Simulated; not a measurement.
# B16N15, PBE: a self-consistent calculation at fixed positions

Program: an electronic-structure code (development build), plane waves with its own PAW datasets. The cell is a crystal's, with a point defect. It was generated, and needn't be a real material.

## Input

Lengths are in Å, energies in eV and positions fractional. Keys for the starting density, mixing and convergence are left out.

```yaml
crystal:
  lattice:
    - [-3.60249673, 3.60249673, 3.60249673]
    - [3.60249673, -3.60249673, 3.60249673]
    - [3.60249673, 3.60249673, -3.60249673]
  atoms:
    - { symbol: B, position: [0.0, 0.0, 0.995545013], spin: 0.25 }
    - { symbol: B, position: [0.0, 0.245545013, 0.75], spin: 0.25 }
    - { symbol: B, position: [0.0, 0.5, 0.5] }
    - { symbol: B, position: [0.0, 0.75, 0.25] }
    - { symbol: B, position: [0.245545013, 0.0, 0.75], spin: 0.25 }
    - { symbol: B, position: [0.25, 0.25, 0.5] }
    - { symbol: B, position: [0.25, 0.5, 0.25] }
    - { symbol: B, position: [0.25, 0.75, 0.0] }
    - { symbol: B, position: [0.5, 0.0, 0.5] }
    - { symbol: B, position: [0.5, 0.25, 0.25] }
    - { symbol: B, position: [0.5, 0.5, 0.0] }
    - { symbol: B, position: [0.5, 0.75, 0.75] }
    - { symbol: B, position: [0.75, 0.0, 0.25] }
    - { symbol: B, position: [0.75, 0.25, 0.0] }
    - { symbol: B, position: [0.75, 0.5, 0.75] }
    - { symbol: B, position: [0.754454987, 0.754454987, 0.504454987], spin: 0.25 }
    - { symbol: "N", position: [0.25, 0.25, 0.25] }
    - { symbol: "N", position: [0.25, 0.5, 0.0] }
    - { symbol: "N", position: [0.25, 0.75, 0.75] }
    - { symbol: "N", position: [0.25, 0.0, 0.5] }
    - { symbol: "N", position: [0.5, 0.25, 0.0] }
    - { symbol: "N", position: [0.5, 0.5, 0.75] }
    - { symbol: "N", position: [0.5, 0.75, 0.5] }
    - { symbol: "N", position: [0.5, 0.0, 0.25] }
    - { symbol: "N", position: [0.75, 0.25, 0.75] }
    - { symbol: "N", position: [0.75, 0.5, 0.5] }
    - { symbol: "N", position: [0.75, 0.75, 0.25] }
    - { symbol: "N", position: [0.75, 0.0, 0.0] }
    - { symbol: "N", position: [0.0, 0.25, 0.5] }
    - { symbol: "N", position: [0.0, 0.5, 0.25] }
    - { symbol: "N", position: [0.0, 0.75, 0.0] }
kpoints:
  mp_grid: { grid: [4, 4, 4], shift: [0.0, 0.0, 0.0] }
magnetization:
  spin_polarized: true
scf:
  occupations: { method: fermi_dirac }
hamiltonian:
  pseudopotentials: { kind: paw }
  xc: pbe
basis:
  ecutwfc: 420
total_charge: 2
```

## Result

- Free energy: -8309.4431 eV per cell, -268.0466 eV per atom (its zero depends on the PAW datasets)
- Energy extrapolated to zero smearing: -8309.3840 eV per cell
- Valence electrons: 121
- k-points at the start of the run: 8
- Spin: collinear, with every site's spin moment under 0.01 μB

Electrons near each atom are the smooth valence density's integral over a sphere (radii in Å: B 1.15, N 1.02). The spheres may overlap, only waves up to 11 Å⁻¹ are summed, and the values aren't ionic charges.

| Atom | Electrons |
|---|---|
| B 1 | 3.64 |
| B 2 | 3.64 |
| B 3 | 4.26 |
| B 4 | 4.26 |
| B 5 | 3.64 |
| B 6 | 4.26 |
| B 7 | 4.26 |
| B 8 | 4.26 |
| B 9 | 4.26 |
| B 10 | 4.26 |
| B 11 | 4.26 |
| B 12 | 4.26 |
| B 13 | 4.26 |
| B 14 | 4.26 |
| B 15 | 4.26 |
| B 16 | 3.64 |
| N 17 | 5.44 |
| N 18 | 5.44 |
| N 19 | 5.44 |
| N 20 | 5.44 |
| N 21 | 5.44 |
| N 22 | 5.45 |
| N 23 | 5.44 |
| N 24 | 5.45 |
| N 25 | 5.44 |
| N 26 | 5.44 |
| N 27 | 5.44 |
| N 28 | 5.44 |
| N 29 | 5.44 |
| N 30 | 5.45 |
| N 31 | 5.44 |

Long-wave Fourier components of the smooth valence density, as its integral over the cell times exp(-iG·r), in electrons:

| h k l | d, Å | Re | Im |
|---|---|---|---|
| 0 0 1 | 5.095 | 0.00 | -4.31 |
| 0 1 0 | 5.095 | -4.31 | 0.00 |
| 0 1 -1 | 5.095 | 0.00 | 4.31 |
| 1 0 0 | 5.095 | -4.31 | 0.00 |
| 1 0 -1 | 5.095 | 0.00 | 4.31 |
| 1 -1 0 | 5.095 | -4.31 | 0.00 |
| 1 1 -1 | 3.603 | 0.00 | 3.69 |
| 1 -1 1 | 3.603 | 0.00 | -3.69 |
| 1 -1 -1 | 3.603 | 0.00 | 3.69 |
| 0 1 1 | 2.941 | -0.14 | -3.34 |
| 0 1 -2 | 2.941 | 3.34 | -0.14 |
| 0 2 -1 | 2.941 | -0.14 | 3.34 |
| 1 0 1 | 2.941 | -0.14 | -3.34 |
| 1 0 -2 | 2.941 | 3.34 | -0.14 |

This state isn't known to be the ground state.
